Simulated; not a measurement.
# I2Hg2Si2S8, a composed functional: a self-consistent calculation at fixed positions

Program: an electronic-structure code (development build), plane waves with its own PAW datasets. The cell is a slab in vacuum. It was generated, and needn't be a real material.

## Input

Lengths are in Å, energies in eV and positions fractional. Keys for the starting density, mixing and convergence are left out.

```yaml
crystal:
  lattice:
    - [12.468272, 0.0, 0.0]
    - [-1.110995, -5.999264, 0.0]
    - [0.0, 0.0, 20.40981395]
  atoms:
    - { symbol: I, position: [0.039115, 0.932324, 0.44454391] }
    - { symbol: I, position: [0.65534, 0.811926, 0.55495817] }
    - { symbol: Hg, position: [0.910218, 0.371359, 0.5563027] }
    - { symbol: Hg, position: [0.386867, 0.095369, 0.5225836] }
    - { symbol: Si, position: [0.787789, 0.194299, 0.42430859] }
    - { symbol: Si, position: [0.282967, 0.638503, 0.43722431] }
    - { symbol: S, position: [0.451888, 0.820644, 0.44319731] }
    - { symbol: S, position: [0.716983, 0.270611, 0.5138617] }
    - { symbol: S, position: [0.220684, 0.714615, 0.51603771] }
    - { symbol: S, position: [0.976041, 0.434538, 0.43636051] }
    - { symbol: S, position: [0.797334, 0.862982, 0.42475425] }
    - { symbol: S, position: [0.452773, 0.413964, 0.58353369] }
    - { symbol: S, position: [0.915006, 0.956431, 0.56457] }
    - { symbol: S, position: [0.295415, 0.313988, 0.41646632] }
kpoints:
  mp_grid: { grid: [2, 3, 1], shift: [0.5, 0.0, 0.0] }
magnetization:
  spin_polarized: false
scf:
  occupations: { method: fermi_dirac, width: 0.0264 }
  lower_state_search: "off"
hamiltonian:
  pseudopotentials: { kind: paw }
  xc: { exchange: r2scan, correlation: pbesol }
efield:
  axis: 3
  dipole_correction: true
  amplitude: 0.287
basis:
  ecutwfc: 500
```

## Result

- Free energy: -51302.5691 eV per cell, -3664.4692 eV per atom (its zero depends on the PAW datasets)
- Energy extrapolated to zero smearing: -51302.5529 eV per cell
- Valence electrons: 130
- k-points at the start of the run: 3
- Spin: not polarised

Electrons near each atom are the smooth valence density's integral over a sphere (radii in Å: I 1.40, Hg 1.40, Si 1.40, S 1.32). The spheres may overlap, only waves up to 11 Å⁻¹ are summed, and the values aren't ionic charges.

| Atom | Electrons |
|---|---|
| I 1 | 14.84 |
| I 2 | 14.86 |
| Hg 3 | 18.48 |
| Hg 4 | 18.55 |
| Si 5 | 3.51 |
| Si 6 | 4.13 |
| S 7 | 5.27 |
| S 8 | 5.34 |
| S 9 | 5.50 |
| S 10 | 5.10 |
| S 11 | 5.29 |
| S 12 | 5.08 |
| S 13 | 5.01 |
| S 14 | 5.33 |

Long-wave Fourier components of the smooth valence density, as its integral over the cell times exp(-iG·r), in electrons:

| h k l | d, Å | Re | Im |
|---|---|---|---|
| 0 0 1 | 20.410 | -120 | 2.58 |
| 1 0 0 | 12.260 | 7.86 | 7.48 |
| 1 0 1 | 10.509 | -14.9 | -12.4 |
| 1 0 -1 | 10.509 | 1.36 | -0.39 |
| 0 0 2 | 10.205 | 93.7 | -6.02 |
| 1 0 2 | 7.843 | 18.2 | 14.0 |
| 1 0 -2 | 7.843 | -10.9 | -7.23 |
| 0 0 3 | 6.803 | -58.5 | 10.5 |
| 2 0 0 | 6.130 | 10.6 | 28.2 |
| 0 1 0 | 5.999 | 18.0 | -3.12 |
| 1 0 3 | 5.949 | -17.2 | -12.2 |
| 1 0 -3 | 5.949 | 19.0 | 13.9 |
| 2 0 1 | 5.871 | -12.9 | -24.4 |
| 2 0 -1 | 5.871 | -6.58 | -27.6 |

This state isn't known to be the ground state.
